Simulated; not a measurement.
# H2Al2Sr, r2SCANh: a self-consistent calculation at fixed positions

Program: an electronic-structure code (development build), plane waves with its own PAW datasets. The cell is strained, with displaced atoms. It was generated, and needn't be a real material.

## Input

Lengths are in Å, energies in eV and positions fractional. Keys for the starting density, mixing and convergence are left out.

```yaml
crystal:
  lattice:
    - [2.216839, 3.86289, 0.029239]
    - [-2.291856, 3.906201, 0.009895]
    - [0.020182, 0.023573, 4.70182]
  atoms:
    - { symbol: H, position: [0.357806, 0.304167, 0.097384] }
    - { symbol: H, position: [0.710635, 0.670667, 0.880139] }
    - { symbol: Al, position: [0.362812, 0.339403, 0.481839] }
    - { symbol: Al, position: [0.708956, 0.648811, 0.500845] }
    - { symbol: Sr, position: [0.971782, 0.010874, 0.015257] }
kpoints:
  mp_grid: { grid: [3, 3, 3], shift: [0, 0, 0] }
magnetization:
  spin_polarized: false
scf:
  occupations: { method: fermi_dirac, width: 0.0363 }
hamiltonian:
  pseudopotentials: { kind: paw }
  xc: r2scanh
basis:
  ecutwfc: 500
```

## Result

The hybrid ran on the mesh above. Its free energy and density were then corrected to a 5×5×4 mesh, by adding the change that an r2SCAN run showed between the two meshes.

- Free energy: -4669.0829 eV per cell, -933.8166 eV per atom (its zero depends on the PAW datasets)
- Valence electrons: 18
- k-points at the start of the run: 14
- Spin: not polarised

Electrons near each atom are the smooth valence density's integral over a sphere (radii in Å: H 0.66, Al 1.40, Sr 1.40). The spheres may overlap, only waves up to 11 Å⁻¹ are summed, and the values aren't ionic charges.

| Atom | Electrons |
|---|---|
| H 1 | 0.66 |
| H 2 | 0.66 |
| Al 3 | 2.19 |
| Al 4 | 2.21 |
| Sr 5 | 8.02 |

Long-wave Fourier components of the smooth valence density, as its integral over the cell times exp(-iG·r), in electrons:

| h k l | d, Å | Re | Im |
|---|---|---|---|
| 0 0 1 | 4.702 | 4.97 | -0.76 |
| 0 1 0 | 3.932 | 4.02 | -0.52 |
| 1 1 0 | 3.884 | 3.77 | 1.02 |
| 1 0 0 | 3.867 | 4.08 | 1.48 |
| 0 1 -1 | 3.020 | 5.72 | 0.11 |
| 0 1 1 | 3.013 | 3.74 | -0.91 |
| 1 1 1 | 3.009 | 5.23 | -0.04 |
| 1 0 1 | 3.005 | 3.61 | 0.51 |
| 1 1 -1 | 2.979 | 3.38 | 1.15 |
| 1 0 -1 | 2.968 | 5.20 | 0.95 |
| 0 0 2 | 2.351 | 3.73 | -0.53 |
| 1 2 0 | 2.264 | 3.95 | 0.08 |
| 1 -1 0 | 2.254 | 3.81 | 0.43 |
| 2 1 0 | 2.227 | 3.58 | 0.53 |

This state isn't known to be the ground state.
